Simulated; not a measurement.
# PClBa2, HSE06: a self-consistent calculation at fixed positions

Program: an electronic-structure code (development build), plane waves with its own PAW datasets. The cell is strained, with displaced atoms. It was generated, and needn't be a real material.

## Input

Lengths are in Å, energies in eV and positions fractional. Keys for the starting density, mixing and convergence are left out.

```yaml
crystal:
  lattice:
    - [2.217707, 4.014853, 0.109611]
    - [-2.296323, 4.060242, -0.010816]
    - [-2.073263, 1.461779, 7.916622]
  atoms:
    - { symbol: P, position: [0.479214, 0.024495, 0.49978] }
    - { symbol: Cl, position: [0.992275, 0.992671, 0.997205] }
    - { symbol: Ba, position: [0.247279, 0.495872, 0.741451] }
    - { symbol: Ba, position: [0.745188, 0.500479, 0.257626] }
kpoints:
  mp_grid: { grid: [3, 3, 1], shift: [0, 0, 0] }
magnetization:
  spin_polarized: false
scf:
  occupations: { method: fermi_dirac }
hamiltonian:
  pseudopotentials: { kind: paw }
  xc: hse06
basis:
  ecutwfc: 420
```

## Result

The hybrid ran on the mesh above. Its free energy and density were then corrected to a 5×5×3 mesh, by adding the change that a PBE run showed between the two meshes.

- Free energy: -13751.8899 eV per cell, -3437.9725 eV per atom (its zero depends on the PAW datasets)
- Valence electrons: 32
- k-points at the start of the run: 5
- Spin: not polarised

Electrons near each atom are the smooth valence density's integral over a sphere (radii in Å: P 1.39, Cl 1.28, Ba 1.40). The spheres may overlap, only waves up to 11 Å⁻¹ are summed, and the values aren't ionic charges.

| Atom | Electrons |
|---|---|
| P 1 | 4.36 |
| Cl 2 | 6.24 |
| Ba 3 | 7.34 |
| Ba 4 | 7.34 |

Long-wave Fourier components of the smooth valence density, as its integral over the cell times exp(-iG·r), in electrons:

| h k l | d, Å | Re | Im |
|---|---|---|---|
| 0 0 1 | 7.950 | 0.76 | 0.10 |
| 0 0 2 | 3.975 | -2.39 | 0.12 |
| 1 1 0 | 3.963 | 1.69 | 0.54 |
| 0 1 1 | 3.897 | 2.47 | 0.78 |
| 1 0 0 | 3.886 | 1.76 | -0.17 |
| 1 1 1 | 3.852 | -2.29 | 0.09 |
| 0 1 0 | 3.807 | -2.28 | -0.33 |
| 1 0 -1 | 3.648 | -2.16 | 0.29 |
| 1 0 1 | 3.353 | 14.7 | 0.81 |
| 1 1 -1 | 3.305 | 14.4 | 0.51 |
| 0 1 2 | 3.256 | 13.9 | 0.12 |
| 1 1 2 | 3.119 | 2.51 | 0.56 |
| 0 1 -1 | 3.104 | 2.02 | 0.41 |
| 1 0 -2 | 2.940 | 2.41 | -0.15 |

This state isn't known to be the ground state.
